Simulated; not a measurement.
# Al4Li9, a composed functional: a self-consistent calculation at fixed positions

Program: an electronic-structure code (development build), plane waves with its own PAW datasets. The cell is a slab in vacuum. It was generated, and needn't be a real material.

## Input

Lengths are in Å, energies in eV and positions fractional. Keys for the starting density, mixing and convergence are left out.

```yaml
crystal:
  lattice:
    - [5.524734, 0.0, 0.0]
    - [2.341239, -9.082026, 0.0]
    - [0.0, 0.0, 20.88782472]
  atoms:
    - { symbol: Al, position: [0.2591, 0.61448, 0.4891082] }
    - { symbol: Al, position: [0.844103, 0.191864, 0.55267939] }
    - { symbol: Al, position: [0.011559, 0.625085, 0.59306438] }
    - { symbol: Al, position: [0.119472, 0.180912, 0.43975661] }
    - { symbol: Li, position: [0.054048, 0.907724, 0.52405528] }
    - { symbol: Li, position: [0.69856, 0.741435, 0.50344136] }
    - { symbol: Li, position: [0.397207, 0.071447, 0.53980342] }
    - { symbol: Li, position: [0.228239, 0.349129, 0.57731988] }
    - { symbol: Li, position: [0.888862, 0.466411, 0.4625294] }
    - { symbol: Li, position: [0.589864, 0.467396, 0.58951384] }
    - { symbol: Li, position: [0.518705, 0.311658, 0.46240202] }
    - { symbol: Li, position: [0.336896, 0.885913, 0.40693563] }
    - { symbol: Li, position: [0.707157, 0.065943, 0.42787273] }
kpoints:
  mp_grid: { grid: [4, 2, 1], shift: [0.5, 0.0, 0.0] }
magnetization:
  spin_polarized: false
scf:
  occupations: { method: fermi_dirac }
  lower_state_search: "off"
hamiltonian:
  pseudopotentials: { kind: paw }
  xc: { exchange: r2scan, correlation: pbesol }
efield:
  axis: 3
  dipole_correction: true
basis:
  ecutwfc: 500
```

## Result

- Free energy: -4015.9559 eV per cell, -308.9197 eV per atom (its zero depends on the PAW datasets)
- Energy extrapolated to zero smearing: -4015.8690 eV per cell
- Valence electrons: 39
- k-points at the start of the run: 4
- Spin: not polarised

Electrons near each atom are the smooth valence density's integral over a sphere (radii in Å: Al 1.40, Li 1.40). The spheres may overlap, only waves up to 11 Å⁻¹ are summed, and the values aren't ionic charges.

| Atom | Electrons |
|---|---|
| Al 1 | 1.88 |
| Al 2 | 1.85 |
| Al 3 | 1.84 |
| Al 4 | 1.86 |
| Li 5 | 2.59 |
| Li 6 | 2.57 |
| Li 7 | 2.57 |
| Li 8 | 2.57 |
| Li 9 | 2.53 |
| Li 10 | 2.52 |
| Li 11 | 2.63 |
| Li 12 | 2.40 |
| Li 13 | 2.52 |

Long-wave Fourier components of the smooth valence density, as its integral over the cell times exp(-iG·r), in electrons:

| h k l | d, Å | Re | Im |
|---|---|---|---|
| 0 0 1 | 20.888 | -35.5 | 1.21 |
| 0 0 2 | 10.444 | 26.4 | -1.73 |
| 0 1 0 | 9.082 | -0.65 | -3.49 |
| 0 1 1 | 8.329 | 0.44 | -0.29 |
| 0 1 -1 | 8.329 | 0.37 | 6.56 |
| 0 0 3 | 6.963 | -15.3 | 1.35 |
| 0 1 2 | 6.853 | 0.04 | 3.07 |
| 0 1 -2 | 6.853 | 0.26 | -7.32 |
| 0 1 3 | 5.526 | -0.58 | -3.93 |
| 0 1 -3 | 5.526 | -0.73 | 5.16 |
| 1 0 0 | 5.350 | -0.30 | -0.76 |
| 0 0 4 | 5.222 | 5.39 | -0.48 |
| 1 1 0 | 5.214 | -0.35 | 0.24 |
| 1 0 1 | 5.183 | 0.29 | 1.36 |

This state isn't known to be the ground state.
